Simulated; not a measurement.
# BaF7ClSi2, PBE: a self-consistent calculation at fixed positions

Program: an electronic-structure code (development build), plane waves with its own PAW datasets. The cell is a crystal's, with a point defect. It was generated, and needn't be a real material.

## Input

Lengths are in Å, energies in eV and positions fractional. Keys for the starting density, mixing and convergence are left out.

```yaml
crystal:
  lattice:
    - [-0.074469, 5.494303, -0.053799]
    - [6.744255, -2.840084, -0.055638]
    - [1.958902, 0.021102, -4.939249]
  atoms:
    - { symbol: Ba, position: [0.001674, 0.994587, 0.987941] }
    - { symbol: F, position: [0.616446, 0.211515, 0.062949] }
    - { symbol: F, position: [0.392384, 0.7928, 0.938783] }
    - { symbol: F, position: [0.765708, 0.547978, 0.148817] }
    - { symbol: F, position: [0.223294, 0.456204, 0.861978] }
    - { symbol: F, position: [0.41514, 0.237642, 0.480093] }
    - { symbol: Cl, position: [0.145128, 0.777951, 0.518235] }
    - { symbol: F, position: [0.62581, 0.793863, 0.531827] }
    - { symbol: F, position: [0.836709, 0.210678, 0.483139] }
    - { symbol: Si, position: [0.676933, 0.309379, 0.284908] }
    - { symbol: Si, position: [0.364433, 0.700567, 0.700289] }
kpoints:
  mp_grid: { grid: [4, 3, 4], shift: [0.5, 0.0, 0.0] }
magnetization:
  spin_polarized: false
scf:
  occupations: { method: gaussian, width: 0.0356 }
hamiltonian:
  pseudopotentials: { kind: paw }
  xc: pbe
total_charge: 2
basis:
  ecutwfc: 420
```

## Result

- Free energy: -13980.6397 eV per cell, -1270.9672 eV per atom (its zero depends on the PAW datasets)
- Energy extrapolated to zero smearing: -13980.6397 eV per cell
- Valence electrons: 72
- k-points at the start of the run: 24
- Spin: not polarised

Electrons near each atom are the smooth valence density's integral over a sphere (radii in Å: Ba 1.40, F 0.96, Cl 1.28, Si 1.40). The spheres may overlap, only waves up to 11 Å⁻¹ are summed, and the values aren't ionic charges.

| Atom | Electrons |
|---|---|
| Ba 1 | 7.19 |
| F 2 | 6.80 |
| F 3 | 6.79 |
| F 4 | 6.85 |
| F 5 | 6.83 |
| F 6 | 6.82 |
| Cl 7 | 6.60 |
| F 8 | 6.89 |
| F 9 | 6.81 |
| Si 10 | 9.33 |
| Si 11 | 9.25 |

Long-wave Fourier components of the smooth valence density, as its integral over the cell times exp(-iG·r), in electrons:

| h k l | d, Å | Re | Im |
|---|---|---|---|
| 0 1 0 | 6.202 | 1.01 | -0.38 |
| 1 -1 0 | 5.084 | -7.17 | 0.60 |
| 1 0 0 | 4.962 | -7.72 | 2.89 |
| 0 0 1 | 4.914 | 0.43 | 0.60 |
| 0 1 1 | 4.854 | -11.7 | 2.36 |
| 1 0 1 | 3.833 | 15.7 | -2.51 |
| 1 -1 -1 | 3.804 | 14.0 | -0.96 |
| 1 -2 0 | 3.356 | 7.93 | -0.59 |
| 1 -1 1 | 3.313 | -15.6 | -0.42 |
| 0 1 -1 | 3.290 | 2.57 | 1.17 |
| 1 -2 -1 | 3.258 | -1.76 | -2.28 |
| 1 1 0 | 3.252 | 6.99 | 1.54 |
| 0 2 1 | 3.236 | 13.1 | -0.05 |
| 1 0 -1 | 3.228 | -12.3 | -2.99 |

This state isn't known to be the ground state.
